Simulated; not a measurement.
# V4O4I4, PBE +U: a self-consistent calculation at fixed positions

Program: an electronic-structure code (development build), plane waves with its own PAW datasets. The cell is a known structure type with other elements put in, at an estimated volume. It was generated, and needn't be a real material.

## Input

Lengths are in Å, energies in eV and positions fractional. Keys for the starting density, mixing and convergence are left out.

```yaml
crystal:
  lattice:
    - [4.03211243, 0.0, 8.99882104]
    - [0.0, 3.61020921, 0.0]
    - [4.03211243, 0.0, -8.99882104]
  atoms:
    - { symbol: V, position: [0.177, 0.25, 0.073] }
    - { symbol: V, position: [0.677, 0.25, 0.573] }
    - { symbol: V, position: [0.323, 0.75, 0.427] }
    - { symbol: V, position: [0.823, 0.75, 0.927] }
    - { symbol: O, position: [0.1065, 0.75, 0.1435] }
    - { symbol: O, position: [0.6065, 0.75, 0.6435] }
    - { symbol: O, position: [0.3935, 0.25, 0.3565] }
    - { symbol: O, position: [0.8935, 0.25, 0.8565] }
    - { symbol: I, position: [0.289, 0.75, 0.961] }
    - { symbol: I, position: [0.789, 0.75, 0.461] }
    - { symbol: I, position: [0.211, 0.25, 0.539] }
    - { symbol: I, position: [0.711, 0.25, 0.039] }
kpoints:
  mp_grid: { grid: [3, 5, 3], shift: [0.5, 0.0, 0.5] }
magnetization:
  spin_polarized: true
scf:
  occupations: { method: methfessel_paxton, width: 0.0354 }
hamiltonian:
  pseudopotentials: { kind: paw }
  xc: pbe
  hubbard:
    projectors: atomic
    sites: [{ species: V, l: d, u_eff: 5.65 }, { species: O, l: p, u_eff: 3.1 }]
basis:
  ecutwfc: 420
```

## Result

- Free energy: -43957.5160 eV per cell, -3663.1263 eV per atom (its zero depends on the PAW datasets)
- Energy extrapolated to zero smearing: -43957.5160 eV per cell
- Valence electrons: 144
- k-points at the start of the run: 23 (the crystal's symmetry wasn't imposed)
- Spin: collinear
- Total spin moment of the cell: about 0.0 μB

Electrons near each atom are the smooth valence density's integral over a sphere (radii in Å: V 1.40, O 0.95, I 1.40). The spheres may overlap, only waves up to 11 Å⁻¹ are summed, and the values aren't ionic charges. The spin moments are the program's own, from other spheres that don't overlap.

| Atom | Electrons | Spin moment, μB |
|---|---|---|
| V 1 | 11.93 | 1.75 |
| V 2 | 11.93 | -1.75 |
| V 3 | 11.93 | -1.75 |
| V 4 | 11.93 | 1.75 |
| O 5 | 5.71 | -0.05 |
| O 6 | 5.71 | 0.05 |
| O 7 | 5.71 | 0.05 |
| O 8 | 5.71 | -0.05 |
| I 9 | 15.18 | -0.09 |
| I 10 | 15.18 | 0.09 |
| I 11 | 15.18 | 0.09 |
| I 12 | 15.18 | -0.09 |

Long-wave Fourier components of the smooth valence density, as its integral over the cell times exp(-iG·r), in electrons:

| h k l | d, Å | Re | Im |
|---|---|---|---|
| 1 0 -1 | 8.999 | 31.4 | 0.00 |
| 2 0 -2 | 4.499 | 0.30 | 0.00 |
| 0 0 2 | 3.680 | 59.5 | 0.00 |
| 2 0 0 | 3.680 | -59.5 | 0.00 |
| 1 1 -1 | 3.351 | 13.5 | 0.00 |
| 1 -1 -1 | 3.351 | -13.5 | 0.00 |
| 1 0 -3 | 3.003 | -9.86 | 0.00 |
| 3 0 -1 | 3.003 | 9.85 | 0.00 |
| 3 0 -3 | 3.000 | 41.7 | 0.00 |
| 2 1 -2 | 2.816 | -69.7 | 0.00 |
| 2 -1 -2 | 2.816 | 69.7 | 0.00 |
| 1 1 1 | 2.690 | 23.1 | 0.00 |
| 1 -1 1 | 2.690 | -23.1 | 0.00 |
| 0 1 2 | 2.577 | -23.8 | 0.00 |

This state isn't known to be the ground state.
